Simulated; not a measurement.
# Te2O4Tb4, PBE: a self-consistent calculation at fixed positions

Program: an electronic-structure code (development build), plane waves with its own PAW datasets. The cell is a slab in vacuum. It was generated, and needn't be a real material.

## Input

Lengths are in Å, energies in eV and positions fractional. Keys for the starting density, mixing and convergence are left out.

```yaml
crystal:
  lattice:
    - [6.802267, 0.0, 0.0]
    - [1.342285, -3.793142, 0.0]
    - [0.0, 0.0, 19.305392]
  atoms:
    - { symbol: Te, position: [0.089418, 0.949326, 0.099731] }
    - { symbol: Te, position: [0.294008, 0.854723, 0.289679] }
    - { symbol: O, position: [0.642628, 0.705861, 0.146691] }
    - { symbol: O, position: [0.839681, 0.591271, 0.341245] }
    - { symbol: O, position: [0.545971, 0.221102, 0.049441] }
    - { symbol: O, position: [0.748439, 0.122813, 0.245968] }
    - { symbol: Tb, position: [0.479667, 0.260998, 0.167615], spin: 6.0 }
    - { symbol: Tb, position: [0.683254, 0.172351, 0.359038], spin: 6.0 }
    - { symbol: Tb, position: [0.701717, 0.652502, 0.027657], spin: -6.0 }
    - { symbol: Tb, position: [0.896433, 0.551263, 0.227646], spin: -6.0 }
kpoints:
  mp_grid: { grid: [3, 5, 1], shift: [0.5, 0.5, 0.0] }
magnetization:
  spin_polarized: true
scf:
  occupations: { method: fermi_dirac }
hamiltonian:
  pseudopotentials: { kind: paw }
  xc: pbe
basis:
  ecutwfc: 420
```

## Result

- Free energy: -56019.4509 eV per cell, -5601.9451 eV per atom (its zero depends on the PAW datasets)
- Energy extrapolated to zero smearing: -56019.1685 eV per cell
- Valence electrons: 132
- k-points at the start of the run: 8
- Spin: collinear
- Total spin moment of the cell: about 0.0 μB

Electrons near each atom are the smooth valence density's integral over a sphere (radii in Å: Te 1.40, O 0.95, Tb 1.40). The spheres may overlap, only waves up to 11 Å⁻¹ are summed, and the values aren't ionic charges. The spin moments are the program's own, from other spheres that don't overlap.

| Atom | Electrons | Spin moment, μB |
|---|---|---|
| Te 1 | 14.11 | -0.03 |
| Te 2 | 14.14 | 0.02 |
| O 3 | 5.71 | 0.01 |
| O 4 | 5.65 | -0.01 |
| O 5 | 5.62 | -0.01 |
| O 6 | 5.74 | -0.01 |
| Tb 7 | 16.78 | 5.82 |
| Tb 8 | 16.80 | 5.64 |
| Tb 9 | 16.74 | -5.63 |
| Tb 10 | 16.84 | -5.85 |

Long-wave Fourier components of the smooth valence density, as its integral over the cell times exp(-iG·r), in electrons:

| h k l | d, Å | Re | Im |
|---|---|---|---|
| 0 0 1 | 19.305 | 33.6 | -94.7 |
| 0 0 2 | 9.653 | -26.8 | -20.1 |
| 0 0 3 | 6.435 | 14.6 | -5.72 |
| 1 0 0 | 6.413 | -12.8 | 34.0 |
| 1 0 1 | 6.086 | 13.2 | 11.2 |
| 1 0 -1 | 6.086 | -24.1 | -0.66 |
| 1 0 2 | 5.341 | -12.2 | 6.56 |
| 1 0 -2 | 5.341 | 2.34 | 2.39 |
| 0 0 4 | 4.826 | -1.31 | -19.1 |
| 1 0 3 | 4.542 | 3.73 | 24.8 |
| 1 0 -3 | 4.542 | -7.75 | 9.56 |
| 1 1 0 | 3.881 | 0.74 | -0.32 |
| 0 0 5 | 3.861 | 5.23 | -0.03 |
| 1 0 4 | 3.856 | 7.01 | 1.08 |

This state isn't known to be the ground state. An open f shell has many self-consistent states, and a run often ends in a higher one.
